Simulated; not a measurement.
# Sn4Hf4Pd4, BLYP: a self-consistent calculation at fixed positions

Program: an electronic-structure code (development build), plane waves with its own PAW datasets. The cell is a slab in vacuum. It was generated, and needn't be a real material.

## Input

Lengths are in Å, energies in eV and positions fractional. Keys for the starting density, mixing and convergence are left out.

```yaml
crystal:
  lattice:
    - [4.603321, 0.0, 0.0]
    - [2.285169, -3.97029, 0.0]
    - [0.0, 0.0, 31.34207302]
  atoms:
    - { symbol: Sn, position: [0.461822, 0.45027, 0.27120095] }
    - { symbol: Sn, position: [0.071748, 0.137881, 0.39083069] }
    - { symbol: Sn, position: [0.783245, 0.801819, 0.52120198] }
    - { symbol: Sn, position: [0.414589, 0.512194, 0.63764137] }
    - { symbol: Hf, position: [0.798583, 0.820145, 0.33455272] }
    - { symbol: Hf, position: [0.436545, 0.453015, 0.45523163] }
    - { symbol: Hf, position: [0.080937, 0.157063, 0.57622062] }
    - { symbol: Hf, position: [0.759016, 0.828605, 0.6995419] }
    - { symbol: Pd, position: [0.436068, 0.470909, 0.36388283] }
    - { symbol: Pd, position: [0.113974, 0.148948, 0.48672671] }
    - { symbol: Pd, position: [0.740928, 0.822357, 0.60475453] }
    - { symbol: Pd, position: [0.431595, 0.50066, 0.72879905] }
kpoints:
  mp_grid: { grid: [5, 5, 1], shift: [0.0, 0.5, 0.0] }
magnetization:
  spin_polarized: false
scf:
  occupations: { method: fermi_dirac }
  lower_state_search: "off"
hamiltonian:
  pseudopotentials: { kind: paw }
  xc: blyp
efield:
  axis: 3
  dipole_correction: true
  amplitude: -0.299
basis:
  ecutwfc: 420
```

## Result

- Free energy: -115096.2759 eV per cell, -9591.3563 eV per atom (its zero depends on the PAW datasets)
- Energy extrapolated to zero smearing: -115096.1407 eV per cell
- Valence electrons: 232
- k-points at the start of the run: 13
- Spin: not polarised

Electrons near each atom are the smooth valence density's integral over a sphere (radii in Å: Sn 1.40, Hf 1.40, Pd 1.40). The spheres may overlap, only waves up to 11 Å⁻¹ are summed, and the values aren't ionic charges.

| Atom | Electrons |
|---|---|
| Sn 1 | 12.10 |
| Sn 2 | 12.38 |
| Sn 3 | 12.40 |
| Sn 4 | 12.33 |
| Hf 5 | 23.80 |
| Hf 6 | 23.76 |
| Hf 7 | 23.85 |
| Hf 8 | 23.69 |
| Pd 9 | 17.51 |
| Pd 10 | 17.45 |
| Pd 11 | 17.52 |
| Pd 12 | 17.20 |

Long-wave Fourier components of the smooth valence density, as its integral over the cell times exp(-iG·r), in electrons:

| h k l | d, Å | Re | Im |
|---|---|---|---|
| 0 0 1 | 31.342 | -151 | 10.6 |
| 0 0 2 | 15.671 | 6.21 | -1.48 |
| 0 0 3 | 10.447 | 46.9 | -10.2 |
| 0 0 4 | 7.835 | -5.68 | -1.28 |
| 0 0 5 | 6.268 | -23.5 | 21.7 |
| 0 0 6 | 5.224 | 2.71 | -11.8 |
| 0 0 7 | 4.477 | 11.9 | -32.8 |
| 1 0 0 | 3.990 | -16.7 | 13.1 |
| 1 1 0 | 3.975 | 6.75 | 26.9 |
| 0 1 0 | 3.970 | -13.0 | 11.5 |
| 1 0 1 | 3.958 | -13.4 | 2.55 |
| 1 0 -1 | 3.958 | 7.15 | -2.52 |
| 1 1 1 | 3.944 | 3.58 | -17.5 |
| 1 1 -1 | 3.944 | -7.08 | 13.3 |

This state isn't known to be the ground state.
